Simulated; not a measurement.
# NaIO3, PBE with spin-orbit coupling: a self-consistent calculation at fixed positions

Program: an electronic-structure code (development build), plane waves with its own PAW datasets. The cell matches entry 1010597 of the Crystallography Open Database, at 1.039 times its volume per atom.

## Input

Lengths are in Å, energies in eV and positions fractional. Keys for the starting density, mixing and convergence are left out.

```yaml
crystal:
  lattice:
    - [2.91161202, 3.22555975, 0.0]
    - [2.91161202, -3.22555975, 0.0]
    - [0.0, 0.0, -4.10157519]
  atoms:
    - { symbol: Na, position: [0.0, 0.0, 0.0] }
    - { symbol: I, position: [0.5, 0.5, 0.5] }
    - { symbol: O, position: [0.0, 0.0, 0.5] }
    - { symbol: O, position: [0.5, 0.0, 0.0] }
    - { symbol: O, position: [0.0, 0.5, 0.0] }
kpoints:
  mp_grid: { grid: [4, 4, 5], shift: [0.0, 0.0, 0.5] }
magnetization:
  noncollinear: true
  spin_orbit: true
scf:
  occupations: { method: fermi_dirac }
hamiltonian:
  pseudopotentials: { kind: paw_fr }
  xc: pbe
basis:
  ecutwfc: 420
```

## Result

- Free energy: -10693.4087 eV per cell, -2138.6817 eV per atom (its zero depends on the PAW datasets)
- Energy extrapolated to zero smearing: -10693.2597 eV per cell
- Valence electrons: 44
- k-points at the start of the run: 21
- Spin: spinor wavefunctions, with every site's spin moment under 0.01 μB

Electrons near each atom are the smooth valence density's integral over a sphere (radii in Å: Na 1.40, I 1.40, O 0.95). The spheres may overlap, only waves up to 11 Å⁻¹ are summed, and the values aren't ionic charges.

| Atom | Electrons |
|---|---|
| Na 1 | 9.08 |
| I 2 | 14.52 |
| O 3 | 5.30 |
| O 4 | 5.28 |
| O 5 | 5.28 |

Long-wave Fourier components of the smooth valence density, as the integral over the cell of the density times exp(-iG·r), in electrons:

| h k l | d, Å | Re | Im |
|---|---|---|---|
| 0 1 0 | 4.323 | 0.24 | 0.00 |
| 1 0 0 | 4.323 | 0.24 | 0.00 |
| 0 0 1 | 4.102 | 0.35 | 0.00 |
| 1 -1 0 | 3.226 | 12.8 | 0.00 |
| 0 1 1 | 2.975 | 12.2 | 0.00 |
| 0 1 -1 | 2.975 | 12.2 | 0.00 |
| 1 0 1 | 2.975 | 12.2 | 0.00 |
| 1 0 -1 | 2.975 | 12.2 | 0.00 |
| 1 1 0 | 2.912 | 12.1 | 0.00 |
| 1 -1 1 | 2.535 | -13.7 | 0.00 |
| 1 -1 -1 | 2.535 | -13.7 | 0.00 |
| 1 1 1 | 2.374 | -12.7 | 0.00 |
| 1 1 -1 | 2.374 | -12.7 | 0.00 |
| 0 2 0 | 2.161 | 22.4 | 0.00 |

A later search on this cell and these settings reached a state 76 meV per atom lower, so the state above isn't the ground state.
